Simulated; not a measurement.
# Ag, PBE: a self-consistent calculation at fixed positions

Program: an electronic-structure code (development build), plane waves with its own PAW datasets. The cell is a known structure type with other elements put in, then strained and with its atoms displaced. It was generated, and needn't be a real material.

## Input

Lengths are in Å, energies in eV and positions fractional. Keys for the starting density, mixing and convergence are left out.

```yaml
crystal:
  lattice:
    - [-1.820061, 1.847236, 1.506001]
    - [1.855793, -1.823531, 1.520579]
    - [1.807371, 1.81084, -1.477266]
  atoms:
    - { symbol: Ag, position: [0.945775, 0.976744, 0.993579] }
kpoints:
  mp_grid: { grid: [8, 7, 7], shift: [0.0, 0.0, 0.5] }
magnetization:
  spin_polarized: false
scf:
  occupations: { method: fermi_dirac }
  lower_state_search: "off"
hamiltonian:
  pseudopotentials: { kind: paw }
  xc: pbe
basis:
  ecutwfc: 420
```

## Result

- Free energy: -7590.4534 eV per cell, -7590.4534 eV per atom (its zero depends on the PAW datasets)
- Energy extrapolated to zero smearing: -7590.4468 eV per cell
- Valence electrons: 19
- k-points at the start of the run: 197
- Spin: not polarised

Electrons near each atom are the smooth valence density's integral over a sphere (radii in Å: Ag 1.40). The spheres may overlap, only waves up to 11 Å⁻¹ are summed, and the values aren't ionic charges.

| Atom | Electrons |
|---|---|
| Ag 1 | 17.93 |

Long-wave Fourier components of the smooth valence density, as its integral over the cell times exp(-iG·r), in electrons:

| h k l | d, Å | Re | Im |
|---|---|---|---|
| 1 -1 0 | 2.597 | 11.0 | 2.17 |
| 0 0 1 | 2.579 | 11.1 | 0.45 |
| 0 1 0 | 2.360 | 10.1 | 1.49 |
| 1 0 0 | 2.350 | 9.58 | 3.40 |
| 0 1 -1 | 2.313 | 9.95 | 1.06 |
| 1 0 -1 | 2.306 | 9.52 | 2.95 |
| 1 -1 -1 | 1.831 | 7.29 | 1.13 |
| 1 -1 1 | 1.829 | 7.15 | 1.71 |
| 1 1 -1 | 1.513 | 4.66 | 2.23 |
| 0 1 1 | 1.454 | 4.62 | 0.87 |
| 1 -2 0 | 1.452 | 4.69 | 0.23 |
| 1 0 1 | 1.451 | 4.35 | 1.74 |
| 2 -1 0 | 1.445 | 3.99 | 2.36 |
| 1 -2 1 | 1.440 | 4.58 | 0.41 |

This state isn't known to be the ground state.
